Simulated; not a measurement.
# Th2TeN2, a composed functional: a self-consistent calculation at fixed positions

Program: an electronic-structure code (development build), plane waves with its own PAW datasets. The cell is strained, with displaced atoms. It was generated, and needn't be a real material.

## Input

Lengths are in Å, energies in eV and positions fractional. Keys for the starting density, mixing and convergence are left out.

```yaml
crystal:
  lattice:
    - [0.048677, 3.995116, 0.019807]
    - [4.15651, 0.048677, -0.082348]
    - [2.23348, 1.990415, -6.409264]
  atoms:
    - { symbol: Th, position: [0.357783, 0.367789, 0.287689] }
    - { symbol: Th, position: [0.625425, 0.692939, 0.708674] }
    - { symbol: Te, position: [0.02594, 0.015516, 0.98604] }
    - { symbol: "N", position: [0.187336, 0.794009, 0.525076] }
    - { symbol: "N", position: [0.797993, 0.233711, 0.457161] }
kpoints:
  mp_grid: { grid: [3, 3, 2], shift: [0, 0, 0] }
magnetization:
  spin_polarized: false
scf:
  occupations: { method: methfessel_paxton, width: 0.0539 }
hamiltonian:
  pseudopotentials: { kind: paw }
  xc: { preset: r2scan0, exx: 0.382 }
basis:
  ecutwfc: 500
```

## Result

The hybrid ran on the mesh above. Its free energy and density were then corrected to a 5×5×3 mesh, by adding the change that an r2SCAN run showed between the two meshes.

- Free energy: -34250.7234 eV per cell, -6850.1447 eV per atom (its zero depends on the PAW datasets)
- Valence electrons: 50
- k-points at the start of the run: 10
- Spin: not polarised

Electrons near each atom are the smooth valence density's integral over a sphere (radii in Å: Th 1.40, Te 1.40, N 1.02). The spheres may overlap, only waves up to 11 Å⁻¹ are summed, and the values aren't ionic charges.

| Atom | Electrons |
|---|---|
| Th 1 | 8.60 |
| Th 2 | 8.61 |
| Te 3 | 14.33 |
| N 4 | 4.98 |
| N 5 | 5.03 |

Long-wave Fourier components of the smooth valence density, as its integral over the cell times exp(-iG·r), in electrons:

| h k l | d, Å | Re | Im |
|---|---|---|---|
| 0 0 1 | 6.374 | 0.10 | 0.66 |
| 0 1 1 | 3.997 | 0.09 | 1.50 |
| 0 1 0 | 3.902 | 7.08 | -0.09 |
| 1 0 0 | 3.823 | 6.59 | -2.13 |
| 1 0 1 | 3.800 | 4.01 | -1.39 |
| 0 0 2 | 3.187 | 9.06 | 2.34 |
| 0 1 2 | 3.032 | 20.4 | -0.27 |
| 1 0 -1 | 2.926 | 11.6 | -2.00 |
| 1 1 1 | 2.914 | 9.17 | -2.60 |
| 0 1 -1 | 2.912 | 16.0 | -3.09 |
| 1 0 2 | 2.895 | 15.1 | 0.51 |
| 1 -1 0 | 2.845 | 9.58 | 0.25 |
| 1 1 2 | 2.671 | 13.4 | -0.14 |
| 1 -1 -1 | 2.632 | 12.5 | -0.99 |

This state isn't known to be the ground state.
